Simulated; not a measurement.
# Sc2Si2Sm2, revPBE: a self-consistent calculation at fixed positions

Program: an electronic-structure code (development build), plane waves with its own PAW datasets. The cell is strained, with displaced atoms. It was generated, and needn't be a real material.

## Input

Lengths are in Å, energies in eV and positions fractional. Keys for the starting density, mixing and convergence are left out.

```yaml
crystal:
  lattice:
    - [0.018206, 4.210006, 0.031573]
    - [4.481214, 0.018206, 0.107601]
    - [2.052967, 2.056376, -7.481878]
  atoms:
    - { symbol: Sc, position: [0.5137, 0.976976, 0.005343] }
    - { symbol: Sc, position: [0.963993, 0.568686, 0.999731] }
    - { symbol: Si, position: [0.151701, 0.145266, 0.787345] }
    - { symbol: Si, position: [0.889095, 0.860849, 0.243868] }
    - { symbol: Sm, position: [0.340263, 0.370996, 0.356907] }
    - { symbol: Sm, position: [0.72477, 0.652758, 0.652355] }
kpoints:
  mp_grid: { grid: [5, 4, 3], shift: [0.0, 0.5, 0.5] }
magnetization:
  spin_polarized: false
scf:
  occupations: { method: fermi_dirac, width: 0.0315 }
  lower_state_search: "off"
hamiltonian:
  pseudopotentials: { kind: paw }
  xc: revpbe
basis:
  ecutwfc: 420
```

## Result

- Free energy: -22050.4161 eV per cell, -3675.0693 eV per atom (its zero depends on the PAW datasets)
- Energy extrapolated to zero smearing: -22050.3548 eV per cell
- Valence electrons: 62
- k-points at the start of the run: 30
- Spin: not polarised

Electrons near each atom are the smooth valence density's integral over a sphere (radii in Å: Sc 1.40, Si 1.40, Sm 1.40). The spheres may overlap, only waves up to 11 Å⁻¹ are summed, and the values aren't ionic charges.

| Atom | Electrons |
|---|---|
| Sc 1 | 9.74 |
| Sc 2 | 9.73 |
| Si 3 | 3.38 |
| Si 4 | 3.38 |
| Sm 5 | 13.69 |
| Sm 6 | 13.70 |

Long-wave Fourier components of the smooth valence density, as its integral over the cell times exp(-iG·r), in electrons:

| h k l | d, Å | Re | Im |
|---|---|---|---|
| 0 0 1 | 7.544 | 3.71 | 0.09 |
| 0 1 0 | 4.351 | -11.1 | 5.71 |
| 0 1 1 | 4.235 | -0.90 | 4.42 |
| 1 0 0 | 4.070 | -5.07 | 3.69 |
| 1 0 1 | 4.039 | -8.32 | 4.64 |
| 0 0 2 | 3.772 | 5.44 | 0.64 |
| 0 1 -1 | 3.430 | 17.7 | 3.15 |
| 0 1 2 | 3.264 | 16.6 | 1.31 |
| 1 0 -1 | 3.252 | 15.6 | -1.25 |
| 1 0 2 | 3.205 | 16.4 | -1.87 |
| 1 1 1 | 3.079 | 6.28 | -4.71 |
| 1 -1 0 | 3.055 | 7.63 | -4.89 |
| 1 1 0 | 2.897 | -20.4 | 3.24 |
| 1 -1 1 | 2.855 | -15.5 | -1.35 |

A later search on this cell and these settings reached a state 1.1 meV per atom lower, so the state above isn't the ground state.
